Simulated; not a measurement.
# Au2SrSi2, r2SCAN: a self-consistent calculation at fixed positions

Program: an electronic-structure code (development build), plane waves with its own PAW datasets. The cell is strained, with displaced atoms. It was generated, and needn't be a real material.

## Input

Lengths are in Å, energies in eV and positions fractional. Keys for the starting density, mixing and convergence are left out.

```yaml
crystal:
  lattice:
    - [-0.043425, 4.415115, -0.024086]
    - [4.255274, -0.043425, 0.033188]
    - [2.06742, 2.213789, -5.102397]
  atoms:
    - { symbol: Au, position: [0.758214, 0.247091, 0.520133] }
    - { symbol: Au, position: [0.264365, 0.759809, 0.493003] }
    - { symbol: Sr, position: [0.00597, 0.99432, 0.984273] }
    - { symbol: Si, position: [0.361714, 0.350423, 0.289657] }
    - { symbol: Si, position: [0.598347, 0.625765, 0.742071] }
kpoints:
  mp_grid: { grid: [5, 5, 4], shift: [0.5, 0.5, 0.0] }
magnetization:
  spin_polarized: false
scf:
  occupations: { method: fermi_dirac }
  lower_state_search: "off"
hamiltonian:
  pseudopotentials: { kind: paw }
  xc: r2scan
basis:
  ecutwfc: 500
```

## Result

- Free energy: -31162.0644 eV per cell, -6232.4129 eV per atom (its zero depends on the PAW datasets)
- Energy extrapolated to zero smearing: -31162.0413 eV per cell
- Valence electrons: 56
- k-points at the start of the run: 51
- Spin: not polarised

Electrons near each atom are the smooth valence density's integral over a sphere (radii in Å: Au 1.40, Sr 1.40, Si 1.40). The spheres may overlap, only waves up to 11 Å⁻¹ are summed, and the values aren't ionic charges.

| Atom | Electrons |
|---|---|
| Au 1 | 18.20 |
| Au 2 | 18.23 |
| Sr 3 | 8.09 |
| Si 4 | 3.68 |
| Si 5 | 3.61 |

Long-wave Fourier components of the smooth valence density, as the integral over the cell of the density times exp(-iG·r), in electrons:

| h k l | d, Å | Re | Im |
|---|---|---|---|
| 0 0 1 | 5.106 | -25.1 | 2.11 |
| 1 0 1 | 4.068 | 2.07 | 0.54 |
| 1 0 0 | 4.036 | 2.71 | -0.56 |
| 0 1 0 | 3.949 | 4.73 | 0.01 |
| 0 1 1 | 3.906 | 4.78 | 0.80 |
| 1 -1 0 | 3.094 | -17.0 | 0.97 |
| 1 1 1 | 3.033 | -16.7 | 3.88 |
| 1 0 2 | 2.710 | 8.47 | 0.05 |
| 1 0 -1 | 2.682 | 7.19 | -0.36 |
| 0 1 -1 | 2.678 | 2.49 | -0.09 |
| 1 -1 1 | 2.668 | 24.3 | -1.77 |
| 0 1 2 | 2.639 | 2.17 | 1.04 |
| 1 -1 -1 | 2.625 | 24.2 | -0.82 |
| 1 1 0 | 2.612 | 24.1 | -1.93 |

This state isn't known to be the ground state.
